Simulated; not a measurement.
# Br4N4Hf4, a composed functional: a self-consistent calculation at fixed positions

Program: an electronic-structure code (development build), plane waves with its own PAW datasets. The cell is a slab in vacuum. It was generated, and needn't be a real material.

## Input

Lengths are in Å, energies in eV and positions fractional. Keys for the starting density, mixing and convergence are left out.

```yaml
crystal:
  lattice:
    - [4.003884, 0.0, 0.0]
    - [-0.271526, -8.405149, 0.0]
    - [0.0, 0.0, 22.30665863]
  atoms:
    - { symbol: Br, position: [0.234718, 0.343919, 0.38105214] }
    - { symbol: Br, position: [0.17451, 0.34759, 0.53309555] }
    - { symbol: Br, position: [0.6633, 0.669474, 0.46976202] }
    - { symbol: Br, position: [0.690545, 0.690753, 0.61894786] }
    - { symbol: "N", position: [0.241933, 0.969777, 0.38425237] }
    - { symbol: "N", position: [0.178769, 0.984974, 0.53696678] }
    - { symbol: "N", position: [0.716812, 0.042171, 0.45940266] }
    - { symbol: "N", position: [0.607246, 0.067642, 0.61441816] }
    - { symbol: Hf, position: [0.171691, 0.117204, 0.45320977] }
    - { symbol: Hf, position: [0.133974, 0.120282, 0.61506142] }
    - { symbol: Hf, position: [0.738846, 0.885634, 0.38314566] }
    - { symbol: Hf, position: [0.728915, 0.905227, 0.54469313] }
kpoints:
  mp_grid: { grid: [5, 2, 1], shift: [0.5, 0.0, 0.0] }
magnetization:
  spin_polarized: false
scf:
  occupations: { method: gaussian, width: 0.2655 }
  lower_state_search: "off"
hamiltonian:
  pseudopotentials: { kind: paw }
  xc: { exchange: b88, correlation: lyp }
efield:
  axis: 3
  dipole_correction: true
basis:
  ecutwfc: 420
```

## Result

- Free energy: -75714.4114 eV per cell, -6309.5343 eV per atom (its zero depends on the PAW datasets)
- Energy extrapolated to zero smearing: -75714.4114 eV per cell
- Valence electrons: 152
- k-points at the start of the run: 6
- Spin: not polarised

Electrons near each atom are the smooth valence density's integral over a sphere (radii in Å: Br 1.40, N 1.02, Hf 1.40). The spheres may overlap, only waves up to 11 Å⁻¹ are summed, and the values aren't ionic charges.

| Atom | Electrons |
|---|---|
| Br 1 | 6.16 |
| Br 2 | 6.18 |
| Br 3 | 6.17 |
| Br 4 | 6.18 |
| N 5 | 5.00 |
| N 6 | 5.17 |
| N 7 | 5.13 |
| N 8 | 5.03 |
| Hf 9 | 24.65 |
| Hf 10 | 24.31 |
| Hf 11 | 24.06 |
| Hf 12 | 24.57 |

Long-wave Fourier components of the smooth valence density, as the integral over the cell of the density times exp(-iG·r), in electrons:

| h k l | d, Å | Re | Im |
|---|---|---|---|
| 0 0 1 | 22.307 | -129 | -0.56 |
| 0 0 2 | 11.153 | 70.8 | 0.60 |
| 0 1 0 | 8.405 | 80.2 | -4.36 |
| 0 1 1 | 7.865 | -59.4 | 4.11 |
| 0 1 -1 | 7.865 | -77.0 | 3.80 |
| 0 0 3 | 7.436 | -7.79 | -0.04 |
| 0 1 2 | 6.713 | 27.5 | -3.28 |
| 0 1 -2 | 6.713 | 48.8 | -2.33 |
| 0 0 4 | 5.577 | -32.6 | -0.70 |
| 0 1 3 | 5.569 | -1.61 | 2.13 |
| 0 1 -3 | 5.569 | -6.59 | 0.17 |
| 0 1 4 | 4.647 | -6.17 | -0.89 |
| 0 1 -4 | 4.647 | -32.7 | 2.18 |
| 0 0 5 | 4.461 | 39.2 | 1.07 |

This state isn't known to be the ground state.
